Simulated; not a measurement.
# La2Si4Al2, HSE06: a self-consistent calculation at fixed positions

Program: an electronic-structure code (development build), plane waves with its own PAW datasets. The cell is strained, with displaced atoms. It was generated, and needn't be a real material.

## Input

Lengths are in Å, energies in eV and positions fractional. Keys for the starting density, mixing and convergence are left out.

```yaml
crystal:
  lattice:
    - [2.040619, 3.561112, 0.058831]
    - [-2.153227, 3.626127, 0.093865]
    - [-0.095492, 0.240296, 11.681474]
  atoms:
    - { symbol: La, position: [0.998105, 0.034886, 0.197382] }
    - { symbol: La, position: [0.000489, 0.976792, 0.811698] }
    - { symbol: Si, position: [0.318803, 0.344272, 0.999452] }
    - { symbol: Si, position: [0.660062, 0.68377, 0.01168] }
    - { symbol: Si, position: [0.305399, 0.35551, 0.356978] }
    - { symbol: Si, position: [0.674443, 0.656093, 0.651423] }
    - { symbol: Al, position: [0.338206, 0.349405, 0.590188] }
    - { symbol: Al, position: [0.653082, 0.6785, 0.412997] }
kpoints:
  mp_grid: { grid: [3, 3, 1], shift: [0, 0, 0] }
magnetization:
  spin_polarized: false
scf:
  occupations: { method: fermi_dirac }
hamiltonian:
  pseudopotentials: { kind: paw }
  xc: hse06
basis:
  ecutwfc: 420
```

## Result

The hybrid ran on the mesh above. Its free energy and density were then corrected to a 5×5×2 mesh, by adding the change that a PBE run showed between the two meshes.

- Free energy: -16134.0578 eV per cell, -2016.7572 eV per atom (its zero depends on the PAW datasets)
- Valence electrons: 44
- k-points at the start of the run: 5
- Spin: not polarised

Electrons near each atom are the smooth valence density's integral over a sphere (radii in Å: La 1.40, Si 1.40, Al 1.40). The spheres may overlap, only waves up to 11 Å⁻¹ are summed, and the values aren't ionic charges.

| Atom | Electrons |
|---|---|
| La 1 | 8.21 |
| La 2 | 8.20 |
| Si 3 | 3.45 |
| Si 4 | 3.45 |
| Si 5 | 3.51 |
| Si 6 | 3.48 |
| Al 7 | 2.09 |
| Al 8 | 2.10 |

Long-wave Fourier components of the smooth valence density, as the integral over the cell of the density times exp(-iG·r), in electrons:

| h k l | d, Å | Re | Im |
|---|---|---|---|
| 0 0 1 | 11.673 | 5.50 | -0.30 |
| 0 0 2 | 5.836 | -6.32 | 0.34 |
| 0 0 3 | 3.891 | -2.55 | 0.19 |
| 0 1 0 | 3.669 | 5.75 | -0.08 |
| 1 1 0 | 3.590 | 5.89 | -0.30 |
| 1 0 0 | 3.573 | 6.40 | -0.18 |
| 0 1 1 | 3.536 | 0.87 | -0.02 |
| 1 1 1 | 3.472 | 2.98 | 0.01 |
| 0 1 -1 | 3.466 | 6.68 | 0.03 |
| 1 0 1 | 3.423 | 2.01 | -0.16 |
| 1 0 -1 | 3.409 | 4.83 | 0.24 |
| 1 1 -1 | 3.392 | 3.50 | -0.16 |
| 0 1 2 | 3.156 | -7.11 | 0.76 |
| 1 1 2 | 3.116 | -9.66 | 0.76 |

This state isn't known to be the ground state.
